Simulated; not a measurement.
# Ho2Fe2O6, r2SCAN: a self-consistent calculation at fixed positions

Program: an electronic-structure code (development build), plane waves with its own PAW datasets. The cell is a known structure type with other elements put in, then strained and with its atoms displaced. It was generated, and needn't be a real material.

## Input

Lengths are in Å, energies in eV and positions fractional. Keys for the starting density, mixing and convergence are left out.

```yaml
crystal:
  lattice:
    - [2.719783, 1.573796, 4.404103]
    - [-2.72074, 1.569317, 4.40629]
    - [-0.004357, -3.141318, 4.404557]
  atoms:
    - { symbol: Ho, position: [0.263322, 0.224135, 0.255464] }
    - { symbol: Ho, position: [0.710995, 0.760903, 0.775407] }
    - { symbol: Fe, position: [0.019032, 0.026363, 0.963494] }
    - { symbol: Fe, position: [0.483807, 0.527164, 0.485415] }
    - { symbol: O, position: [0.32553, 0.211599, 0.732478] }
    - { symbol: O, position: [0.755102, 0.31605, 0.235093] }
    - { symbol: O, position: [0.192982, 0.770866, 0.318638] }
    - { symbol: O, position: [0.73496, 0.803138, 0.239167] }
    - { symbol: O, position: [0.243766, 0.670711, 0.827592] }
    - { symbol: O, position: [0.828255, 0.238864, 0.704083] }
kpoints:
  mp_grid: { grid: [4, 4, 4], shift: [0.5, 0.0, 0.5] }
magnetization:
  spin_polarized: false
scf:
  occupations: { method: fermi_dirac, width: 0.0169 }
  lower_state_search: standard
hamiltonian:
  pseudopotentials: { kind: paw }
  xc: r2scan
basis:
  ecutwfc: 500
```

## Result

- Free energy: -35044.5228 eV per cell, -3504.4523 eV per atom (its zero depends on the PAW datasets)
- Energy extrapolated to zero smearing: -35044.4944 eV per cell
- Valence electrons: 110
- k-points at the start of the run: 32
- Spin: not polarised

Electrons near each atom are the smooth valence density's integral over a sphere (radii in Å: Ho 1.40, Fe 1.40, O 0.95). The spheres may overlap, only waves up to 11 Å⁻¹ are summed, and the values aren't ionic charges.

| Atom | Electrons |
|---|---|
| Ho 1 | 18.76 |
| Ho 2 | 18.74 |
| Fe 3 | 16.74 |
| Fe 4 | 17.08 |
| O 5 | 5.75 |
| O 6 | 5.71 |
| O 7 | 5.72 |
| O 8 | 5.68 |
| O 9 | 5.69 |
| O 10 | 5.74 |

Long-wave Fourier components of the smooth valence density, as its integral over the cell times exp(-iG·r), in electrons:

| h k l | d, Å | Re | Im |
|---|---|---|---|
| 1 0 0 | 4.440 | -3.58 | -3.08 |
| 0 0 1 | 4.439 | 0.81 | 1.22 |
| 0 1 0 | 4.437 | 3.25 | -0.10 |
| 1 1 1 | 4.405 | -2.71 | -0.67 |
| 0 1 1 | 3.839 | 3.55 | 2.39 |
| 1 1 0 | 3.837 | 2.63 | -6.56 |
| 1 0 1 | 3.833 | 3.56 | 2.84 |
| 1 0 -1 | 2.723 | 35.2 | 1.45 |
| 1 -1 0 | 2.720 | 37.1 | 3.76 |
| 0 1 -1 | 2.719 | 34.8 | -1.07 |
| 1 2 1 | 2.705 | 39.4 | -1.35 |
| 2 1 1 | 2.705 | 38.5 | 5.59 |
| 1 1 2 | 2.705 | 39.0 | 5.68 |
| 1 -1 -1 | 2.321 | 9.91 | -1.27 |

This state isn't known to be the ground state.
